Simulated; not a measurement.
# Ce2Cd2Cs2Se6, r2SCAN: a self-consistent calculation at fixed positions

Program: an electronic-structure code (development build), plane waves with its own PAW datasets. The cell is a slab in vacuum. It was generated, and needn't be a real material.

## Input

Lengths are in Å, energies in eV and positions fractional. Keys for the starting density, mixing and convergence are left out.

```yaml
crystal:
  lattice:
    - [11.181013, 0.0, 0.0]
    - [-0.216871, -7.810326, 0.0]
    - [0.0, 0.0, 15.545524]
  atoms:
    - { symbol: Ce, position: [0.009, 0.099535, 0.22418] }
    - { symbol: Ce, position: [0.491442, 0.110786, 0.225321] }
    - { symbol: Cd, position: [0.747917, 0.105699, 0.081164] }
    - { symbol: Cd, position: [0.250487, 0.97717, 0.102427] }
    - { symbol: Cs, position: [0.750209, 0.609283, 0.148522] }
    - { symbol: Cs, position: [0.250462, 0.525104, 0.024014] }
    - { symbol: Se, position: [0.744327, 0.008091, 0.241968] }
    - { symbol: Se, position: [0.250697, 0.211002, 0.206632] }
    - { symbol: Se, position: [0.940128, 0.255016, 0.055929] }
    - { symbol: Se, position: [0.448648, 0.821635, 0.12386] }
    - { symbol: Se, position: [0.062561, 0.816317, 0.117167] }
    - { symbol: Se, position: [0.565357, 0.272348, 0.052268] }
kpoints:
  mp_grid: { grid: [2, 3, 1], shift: [0.0, 0.0, 0.0] }
magnetization:
  spin_polarized: false
scf:
  occupations: { method: gaussian, width: 0.0239 }
  lower_state_search: standard
hamiltonian:
  pseudopotentials: { kind: paw }
  xc: r2scan
basis:
  ecutwfc: 500
```

## Result

- Free energy: -73967.6570 eV per cell, -6163.9714 eV per atom (its zero depends on the PAW datasets)
- Energy extrapolated to zero smearing: -73967.6467 eV per cell
- Valence electrons: 178
- k-points at the start of the run: 4
- Spin: not polarised

Electrons near each atom are the smooth valence density's integral over a sphere (radii in Å: Ce 1.40, Cd 1.40, Cs 1.40, Se 1.40). The spheres may overlap, only waves up to 11 Å⁻¹ are summed, and the values aren't ionic charges.

| Atom | Electrons |
|---|---|
| Ce 1 | 9.28 |
| Ce 2 | 9.29 |
| Cd 3 | 18.85 |
| Cd 4 | 18.91 |
| Cs 5 | 6.68 |
| Cs 6 | 6.68 |
| Se 7 | 15.09 |
| Se 8 | 15.23 |
| Se 9 | 15.04 |
| Se 10 | 15.06 |
| Se 11 | 15.11 |
| Se 12 | 15.01 |

Long-wave Fourier components of the smooth valence density, as its integral over the cell times exp(-iG·r), in electrons:

| h k l | d, Å | Re | Im |
|---|---|---|---|
| 0 0 1 | 15.546 | 108 | -115 |
| 1 0 0 | 11.177 | -1.15 | 0.00 |
| 1 0 1 | 9.075 | -1.28 | -0.72 |
| 1 0 -1 | 9.075 | 1.22 | -2.95 |
| 0 1 0 | 7.810 | 64.9 | -33.3 |
| 0 0 2 | 7.773 | -1.89 | -108 |
| 0 1 1 | 6.979 | 10.2 | -71.9 |
| 0 1 -1 | 6.979 | 45.4 | 35.2 |
| 1 -1 0 | 6.487 | -16.5 | 2.62 |
| 1 0 2 | 6.381 | -5.95 | 3.19 |
| 1 0 -2 | 6.381 | 8.68 | 3.14 |
| 1 1 0 | 6.320 | 17.5 | 3.17 |
| 1 -1 1 | 5.987 | -21.9 | -2.52 |
| 1 -1 -1 | 5.987 | -23.3 | -4.03 |

This state isn't known to be the ground state.
